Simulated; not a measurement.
# LiMn2Ge2O8, LDA: a self-consistent calculation at fixed positions

Program: an electronic-structure code (development build), plane waves with its own PAW datasets. The cell is a known structure type with other elements put in, then strained and with its atoms displaced. It was generated, and needn't be a real material.

## Input

Lengths are in Å, energies in eV and positions fractional. Keys for the starting density, mixing and convergence are left out.

```yaml
crystal:
  lattice:
    - [4.691379, -0.110905, -0.034623]
    - [1.760325, 4.865768, -0.067613]
    - [0.292582, 1.818564, 6.119733]
  atoms:
    - { symbol: Li, position: [0.495598, 0.003668, 0.499623] }
    - { symbol: Mn, position: [0.213292, 0.734022, 0.1922], spin: 4.5 }
    - { symbol: Mn, position: [0.789725, 0.255601, 0.808549], spin: 4.5 }
    - { symbol: Ge, position: [0.868133, 0.341212, 0.281064] }
    - { symbol: Ge, position: [0.133364, 0.658123, 0.72305] }
    - { symbol: O, position: [0.181367, 0.339641, 0.330248] }
    - { symbol: O, position: [0.819852, 0.662239, 0.671375] }
    - { symbol: O, position: [0.736004, 0.224818, 0.495882] }
    - { symbol: O, position: [0.271333, 0.76934, 0.504742] }
    - { symbol: O, position: [0.893083, 0.147397, 0.143404] }
    - { symbol: O, position: [0.111409, 0.848202, 0.853831] }
    - { symbol: O, position: [0.672601, 0.638118, 0.172609] }
    - { symbol: O, position: [0.320916, 0.361295, 0.824365] }
kpoints:
  mp_grid: { grid: [4, 4, 3], shift: [0.0, 0.0, 0.5] }
magnetization:
  spin_polarized: true
scf:
  occupations: { method: fermi_dirac }
hamiltonian:
  pseudopotentials: { kind: paw }
  xc: lda
basis:
  ecutwfc: 420
```

## Result

- Free energy: -20742.7784 eV per cell, -1595.5983 eV per atom (its zero depends on the PAW datasets)
- Energy extrapolated to zero smearing: -20742.7073 eV per cell
- Valence electrons: 109
- k-points at the start of the run: 26
- Spin: collinear
- Total spin moment of the cell: about 7.0 μB

Electrons near each atom are the smooth valence density's integral over a sphere (radii in Å: Li 1.40, Mn 1.40, Ge 1.40, O 0.95). The spheres may overlap, only waves up to 11 Å⁻¹ are summed, and the values aren't ionic charges. The spin moments are the program's own, from other spheres that don't overlap.

| Atom | Electrons | Spin moment, μB |
|---|---|---|
| Li 1 | 4.02 | 0.00 |
| Mn 2 | 14.26 | 3.13 |
| Mn 3 | 14.21 | 3.20 |
| Ge 4 | 19.37 | 0.00 |
| Ge 5 | 19.64 | 0.00 |
| O 6 | 5.97 | 0.00 |
| O 7 | 5.95 | -0.02 |
| O 8 | 5.92 | -0.07 |
| O 9 | 5.88 | -0.08 |
| O 10 | 6.01 | -0.02 |
| O 11 | 6.10 | -0.01 |
| O 12 | 5.94 | 0.00 |
| O 13 | 5.97 | -0.01 |

Long-wave Fourier components of the smooth valence density, as its integral over the cell times exp(-iG·r), in electrons:

| h k l | d, Å | Re | Im |
|---|---|---|---|
| 0 0 1 | 6.142 | -2.18 | 0.20 |
| 0 1 0 | 4.717 | -16.8 | 0.00 |
| 1 0 0 | 4.441 | 25.3 | -0.39 |
| 0 1 1 | 4.365 | -2.43 | 0.89 |
| 1 1 0 | 3.924 | 31.0 | 0.45 |
| 1 0 -1 | 3.705 | 3.18 | -0.39 |
| 1 1 1 | 3.608 | -14.5 | 0.32 |
| 1 0 1 | 3.502 | 3.16 | 0.23 |
| 0 1 -1 | 3.326 | 4.76 | -0.29 |
| 0 0 2 | 3.071 | -34.7 | 0.44 |
| 1 1 -1 | 3.070 | 28.0 | 0.23 |
| 0 1 2 | 2.974 | 43.0 | -0.19 |
| 1 -1 0 | 2.814 | -35.1 | 1.37 |
| 1 -1 -1 | 2.779 | -3.01 | 0.14 |

This state isn't known to be the ground state.
